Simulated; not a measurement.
# Ba2Br2F2, a composed functional: a self-consistent calculation at fixed positions

Program: an electronic-structure code (development build), plane waves with its own PAW datasets. The cell is strained, with displaced atoms. It was generated, and needn't be a real material.

## Input

Lengths are in Å, energies in eV and positions fractional. Keys for the starting density, mixing and convergence are left out.

```yaml
crystal:
  lattice:
    - [4.696925, -0.062624, 0.039641]
    - [-0.062624, 4.463946, -0.075041]
    - [0.065432, -0.123865, 7.452317]
  atoms:
    - { symbol: Ba, position: [0.21663, 0.251941, 0.201932] }
    - { symbol: Ba, position: [0.76936, 0.792631, 0.815466] }
    - { symbol: Br, position: [0.309022, 0.164118, 0.622894] }
    - { symbol: Br, position: [0.718914, 0.686421, 0.374692] }
    - { symbol: F, position: [0.776383, 0.254114, 0.011809] }
    - { symbol: F, position: [0.234862, 0.752891, 0.024466] }
kpoints:
  mp_grid: { grid: [2, 2, 1], shift: [0, 0, 0] }
magnetization:
  spin_polarized: false
scf:
  occupations: { method: fermi_dirac }
hamiltonian:
  pseudopotentials: { kind: paw }
  xc: { exchange: pbe, correlation: pbe, exx: { coeff: 0.335 } }
basis:
  ecutwfc: 420
```

## Result

The hybrid ran on the mesh above. Its free energy and density were then corrected to a 4×4×3 mesh, by adding the change that a PBE run showed between the two meshes.

- Free energy: -19110.2861 eV per cell, -3185.0477 eV per atom (its zero depends on the PAW datasets)
- Valence electrons: 48
- k-points at the start of the run: 4
- Spin: not polarised

Electrons near each atom are the smooth valence density's integral over a sphere (radii in Å: Ba 1.40, Br 1.40, F 0.96). The spheres may overlap, only waves up to 11 Å⁻¹ are summed, and the values aren't ionic charges.

| Atom | Electrons |
|---|---|
| Ba 1 | 7.34 |
| Ba 2 | 7.32 |
| Br 3 | 6.16 |
| Br 4 | 6.16 |
| F 5 | 6.76 |
| F 6 | 6.75 |

Long-wave Fourier components of the smooth valence density, as its integral over the cell times exp(-iG·r), in electrons:

| h k l | d, Å | Re | Im |
|---|---|---|---|
| 0 0 1 | 7.448 | 10.3 | -1.97 |
| 1 0 0 | 4.695 | 0.91 | 0.26 |
| 0 1 0 | 4.461 | 2.00 | 0.11 |
| 1 0 1 | 4.002 | -0.19 | -0.72 |
| 1 0 -1 | 3.943 | 7.95 | 1.53 |
| 0 1 -1 | 3.884 | 3.49 | -3.77 |
| 0 1 1 | 3.772 | -3.21 | 4.09 |
| 0 0 2 | 3.724 | 4.81 | -1.99 |
| 1 -1 0 | 3.278 | 1.69 | -1.78 |
| 1 1 0 | 3.191 | -1.79 | -2.33 |
| 1 -1 1 | 3.041 | -10.6 | 3.09 |
| 1 -1 -1 | 2.962 | -13.2 | 2.16 |
| 1 1 -1 | 2.947 | 14.8 | 2.36 |
| 1 0 2 | 2.942 | -9.90 | 0.61 |

This state isn't known to be the ground state.
